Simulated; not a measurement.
# Ba2Cl4, HSE06: a self-consistent calculation at fixed positions

Program: an electronic-structure code (development build), plane waves with its own PAW datasets. The cell is strained, with displaced atoms. It was generated, and needn't be a real material.

## Input

Lengths are in Å, energies in eV and positions fractional. Keys for the starting density, mixing and convergence are left out.

```yaml
crystal:
  lattice:
    - [-3.649749, 7.35866, 3.724337]
    - [3.675426, 0.017614, 3.714787]
    - [3.678003, 3.685939, 0.015036]
  atoms:
    - { symbol: Ba, position: [0.99448, 0.067943, 0.976691] }
    - { symbol: Ba, position: [0.497, 0.525665, 0.011137] }
    - { symbol: Cl, position: [0.132192, 0.377892, 0.195042] }
    - { symbol: Cl, position: [0.611858, 0.917205, 0.260371] }
    - { symbol: Cl, position: [0.399922, 0.10753, 0.762368] }
    - { symbol: Cl, position: [0.883267, 0.601202, 0.745984] }
kpoints:
  mp_grid: { grid: [1, 3, 3], shift: [0, 0, 0] }
magnetization:
  spin_polarized: false
scf:
  occupations: { method: fermi_dirac, width: 0.1271 }
hamiltonian:
  pseudopotentials: { kind: paw }
  xc: hse06
basis:
  ecutwfc: 420
```

## Result

The hybrid ran on the mesh above. Its free energy and density were then corrected to a 2×4×4 mesh, by adding the change that a PBE run showed between the two meshes.

- Free energy: -16245.0070 eV per cell, -2707.5012 eV per atom (its zero depends on the PAW datasets)
- Valence electrons: 48
- k-points at the start of the run: 5
- Spin: not polarised

Electrons near each atom are the smooth valence density's integral over a sphere (radii in Å: Ba 1.40, Cl 1.28). The spheres may overlap, only waves up to 11 Å⁻¹ are summed, and the values aren't ionic charges.

| Atom | Electrons |
|---|---|
| Ba 1 | 7.34 |
| Ba 2 | 7.32 |
| Cl 3 | 6.27 |
| Cl 4 | 6.27 |
| Cl 5 | 6.27 |
| Cl 6 | 6.29 |

Long-wave Fourier components of the smooth valence density, as the integral over the cell of the density times exp(-iG·r), in electrons:

| h k l | d, Å | Re | Im |
|---|---|---|---|
| 1 0 0 | 8.508 | -1.06 | 0.06 |
| 0 1 0 | 4.461 | 0.24 | -2.68 |
| 0 1 1 | 4.442 | -1.90 | -3.18 |
| 1 0 1 | 4.436 | 0.27 | -0.23 |
| 1 1 1 | 4.274 | 10.6 | -2.77 |
| 2 0 0 | 4.254 | 13.5 | 0.39 |
| 0 0 1 | 4.251 | 12.6 | 0.71 |
| 1 -1 0 | 4.247 | 6.32 | 3.37 |
| 1 1 0 | 3.710 | -9.21 | -1.63 |
| 2 0 1 | 3.678 | -8.46 | 1.36 |
| 1 -1 -1 | 3.670 | -8.33 | 4.37 |
| 2 1 1 | 3.401 | -0.12 | 2.03 |
| 1 0 -1 | 3.380 | 1.36 | -2.58 |
| 2 -1 0 | 3.365 | 1.88 | 0.27 |

This state isn't known to be the ground state.
